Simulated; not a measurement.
# Zr12S2, r2SCAN: a self-consistent calculation at fixed positions

Program: an electronic-structure code (development build), plane waves with its own PAW datasets. The cell is a known structure type with other elements put in, at an estimated volume. It was generated, and needn't be a real material.

## Input

Lengths are in Å, energies in eV and positions fractional. Keys for the starting density, mixing and convergence are left out.

```yaml
crystal:
  lattice:
    - [5.343245, 0.0, 0.0]
    - [-1.12043, 4.11013, -6.362558]
    - [-2.51055, 3.414275, 6.362558]
  atoms:
    - { symbol: Zr, position: [0.9972, 0.7033, 0.6281] }
    - { symbol: Zr, position: [0.0028, 0.2967, 0.3719] }
    - { symbol: S, position: [0.926, 0.418, 0.704] }
    - { symbol: S, position: [0.074, 0.582, 0.296] }
    - { symbol: Zr, position: [0.1491, 0.1487, 0.7205] }
    - { symbol: Zr, position: [0.8509, 0.8513, 0.2795] }
    - { symbol: Zr, position: [0.2287, 0.6921, 0.0648] }
    - { symbol: Zr, position: [0.7713, 0.3079, 0.9352] }
    - { symbol: Zr, position: [0.5, 0.0, 0.0] }
    - { symbol: Zr, position: [0.4427, 0.4108, 0.2238] }
    - { symbol: Zr, position: [0.5573, 0.5892, 0.7762] }
    - { symbol: Zr, position: [0.0, 0.0, 0.0] }
    - { symbol: Zr, position: [0.4727, 0.138, 0.4254] }
    - { symbol: Zr, position: [0.5273, 0.862, 0.5746] }
kpoints:
  mp_grid: { grid: [4, 3, 3], shift: [0.5, 0.0, 0.5] }
magnetization:
  spin_polarized: false
scf:
  occupations: { method: methfessel_paxton, width: 0.1936 }
  lower_state_search: "off"
hamiltonian:
  pseudopotentials: { kind: paw }
  xc: r2scan
basis:
  ecutwfc: 500
```

## Result

- Free energy: -52155.3463 eV per cell, -3725.3819 eV per atom (its zero depends on the PAW datasets)
- Energy extrapolated to zero smearing: -52155.3434 eV per cell
- Valence electrons: 156
- k-points at the start of the run: 18
- Spin: not polarised

Electrons near each atom are the smooth valence density's integral over a sphere (radii in Å: Zr 1.40, S 1.32). The spheres may overlap, only waves up to 11 Å⁻¹ are summed, and the values aren't ionic charges.

| Atom | Electrons |
|---|---|
| Zr 1 | 10.49 |
| Zr 2 | 10.49 |
| S 3 | 5.94 |
| S 4 | 5.94 |
| Zr 5 | 10.24 |
| Zr 6 | 10.24 |
| Zr 7 | 10.40 |
| Zr 8 | 10.40 |
| Zr 9 | 10.65 |
| Zr 10 | 10.18 |
| Zr 11 | 10.18 |
| Zr 12 | 10.66 |
| Zr 13 | 10.32 |
| Zr 14 | 10.32 |

Long-wave Fourier components of the smooth valence density, as its integral over the cell times exp(-iG·r), in electrons:

| h k l | d, Å | Re | Im |
|---|---|---|---|
| 0 1 0 | 6.630 | 6.76 | 0.00 |
| 0 1 -1 | 6.363 | 6.87 | 0.00 |
| 0 0 1 | 6.320 | 3.55 | 0.00 |
| 1 0 -1 | 4.969 | 3.10 | 0.00 |
| 1 0 0 | 4.777 | 4.27 | 0.00 |
| 1 -1 0 | 4.653 | -4.52 | 0.00 |
| 1 1 -1 | 4.064 | 0.69 | 0.00 |
| 1 -1 -1 | 3.894 | -5.08 | 0.00 |
| 0 2 -1 | 3.783 | -0.48 | 0.00 |
| 0 1 1 | 3.757 | -0.18 | 0.00 |
| 1 -1 1 | 3.615 | 0.56 | 0.00 |
| 0 1 -2 | 3.610 | 1.04 | 0.00 |
| 1 1 -2 | 3.446 | -5.68 | 0.00 |
| 1 1 0 | 3.391 | -2.02 | 0.00 |

This state isn't known to be the ground state.
